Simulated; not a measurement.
# CeMn, HSE06: a self-consistent calculation at fixed positions

Program: an electronic-structure code (development build), plane waves with its own PAW datasets. The cell is a known structure type with other elements put in, at an estimated volume. It was generated, and needn't be a real material.

## Input

Lengths are in Å, energies in eV and positions fractional. Keys for the starting density, mixing and convergence are left out.

```yaml
crystal:
  lattice:
    - [0.0, 2.737829, 2.737829]
    - [2.737829, 0.0, 2.737829]
    - [2.737829, 2.737829, 0.0]
  atoms:
    - { symbol: Ce, position: [0.0, 0.0, 0.0] }
    - { symbol: Mn, position: [0.5, 0.5, 0.5] }
kpoints:
  mp_grid: { grid: [3, 3, 3], shift: [0, 0, 0] }
magnetization:
  spin_polarized: false
scf:
  occupations: { method: fermi_dirac }
hamiltonian:
  pseudopotentials: { kind: paw }
  xc: hse06
basis:
  ecutwfc: 420
```

## Result

The hybrid ran on the mesh above. Its free energy and density were then corrected to a 6×6×6 mesh, by adding the change that a PBE run showed between the two meshes.

- Free energy: -10472.8400 eV per cell, -5236.4200 eV per atom (its zero depends on the PAW datasets)
- Valence electrons: 27
- k-points at the start of the run: 4
- Spin: not polarised

Electrons near each atom are the smooth valence density's integral over a sphere (radii in Å: Ce 1.40, Mn 1.40). The spheres may overlap, only waves up to 11 Å⁻¹ are summed, and the values aren't ionic charges.

| Atom | Electrons |
|---|---|
| Ce 1 | 9.51 |
| Mn 2 | 14.73 |

Long-wave Fourier components of the smooth valence density, as its integral over the cell times exp(-iG·r), in electrons:

| h k l | d, Å | Re | Im |
|---|---|---|---|
| 0 0 1 | 3.161 | -5.91 | 0.00 |
| 0 1 0 | 3.161 | -5.91 | 0.00 |
| 1 0 0 | 3.161 | -5.91 | 0.00 |
| 1 1 1 | 3.161 | -5.91 | 0.00 |
| 0 1 1 | 2.738 | 13.5 | 0.00 |
| 1 0 1 | 2.738 | 13.5 | 0.00 |
| 1 1 0 | 2.738 | 13.5 | 0.00 |
| 0 1 -1 | 1.936 | 8.39 | 0.00 |
| 1 0 -1 | 1.936 | 8.39 | 0.00 |
| 1 1 2 | 1.936 | 8.39 | 0.00 |
| 1 2 1 | 1.936 | 8.39 | 0.00 |
| 1 -1 0 | 1.936 | 8.39 | 0.00 |
| 2 1 1 | 1.936 | 8.39 | 0.00 |
| 0 1 2 | 1.651 | -5.82 | 0.00 |

This state isn't known to be the ground state.
